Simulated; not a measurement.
# Lu2O6B2, PBE: a self-consistent calculation at fixed positions

Program: an electronic-structure code (development build), plane waves with its own PAW datasets. The cell is strained, with displaced atoms. It was generated, and needn't be a real material.

## Input

Lengths are in Å, energies in eV and positions fractional. Keys for the starting density, mixing and convergence are left out.

```yaml
crystal:
  lattice:
    - [2.454036, 4.243882, -0.021032]
    - [-2.447684, 4.240215, 0.066341]
    - [-2.545862, 1.440939, 5.672831]
  atoms:
    - { symbol: Lu, position: [0.010074, 0.996978, 0.99749] }
    - { symbol: Lu, position: [0.50108, 0.991067, 0.507079] }
    - { symbol: O, position: [0.972397, 0.788038, 0.74392] }
    - { symbol: O, position: [0.24759, 0.215428, 0.754349] }
    - { symbol: O, position: [0.535789, 0.499478, 0.75444] }
    - { symbol: O, position: [0.028826, 0.210897, 0.251107] }
    - { symbol: O, position: [0.761007, 0.776939, 0.246499] }
    - { symbol: O, position: [0.463389, 0.502279, 0.249666] }
    - { symbol: B, position: [0.234083, 0.517189, 0.746661] }
    - { symbol: B, position: [0.756829, 0.4922, 0.255945] }
kpoints:
  mp_grid: { grid: [5, 5, 3], shift: [0.5, 0.5, 0.0] }
magnetization:
  spin_polarized: false
scf:
  occupations: { method: fermi_dirac }
  lower_state_search: "off"
hamiltonian:
  pseudopotentials: { kind: paw }
  xc: pbe
basis:
  ecutwfc: 420
```

## Result

- Free energy: -33196.6639 eV per cell, -3319.6664 eV per atom (its zero depends on the PAW datasets)
- Energy extrapolated to zero smearing: -33196.6639 eV per cell
- Valence electrons: 92
- k-points at the start of the run: 38
- Spin: not polarised

Electrons near each atom are the smooth valence density's integral over a sphere (radii in Å: Lu 1.40, O 0.95, B 1.15). The spheres may overlap, only waves up to 11 Å⁻¹ are summed, and the values aren't ionic charges.

| Atom | Electrons |
|---|---|
| Lu 1 | 23.00 |
| Lu 2 | 22.92 |
| O 3 | 5.98 |
| O 4 | 5.87 |
| O 5 | 5.88 |
| O 6 | 5.90 |
| O 7 | 5.88 |
| O 8 | 5.89 |
| B 9 | 5.28 |
| B 10 | 5.21 |

Long-wave Fourier components of the smooth valence density, as the integral over the cell of the density times exp(-iG·r), in electrons:

| h k l | d, Å | Re | Im |
|---|---|---|---|
| 0 0 1 | 5.619 | 0.10 | 1.27 |
| 0 1 1 | 4.146 | -0.10 | 0.49 |
| 1 1 0 | 4.103 | 0.77 | -1.87 |
| 1 0 0 | 4.093 | 0.73 | -1.19 |
| 1 0 -1 | 3.831 | 28.9 | -0.65 |
| 1 1 1 | 3.805 | 29.7 | -0.63 |
| 0 1 0 | 3.735 | 29.4 | 1.64 |
| 0 1 2 | 3.043 | 43.1 | -0.18 |
| 1 1 -1 | 2.974 | 41.2 | 0.42 |
| 1 0 1 | 2.954 | 41.3 | -1.89 |
| 0 0 2 | 2.809 | 4.64 | -0.92 |
| 1 0 -2 | 2.673 | -0.94 | -2.30 |
| 1 1 2 | 2.653 | 0.06 | 0.58 |
| 0 1 -1 | 2.594 | 0.02 | -1.86 |

This state isn't known to be the ground state.
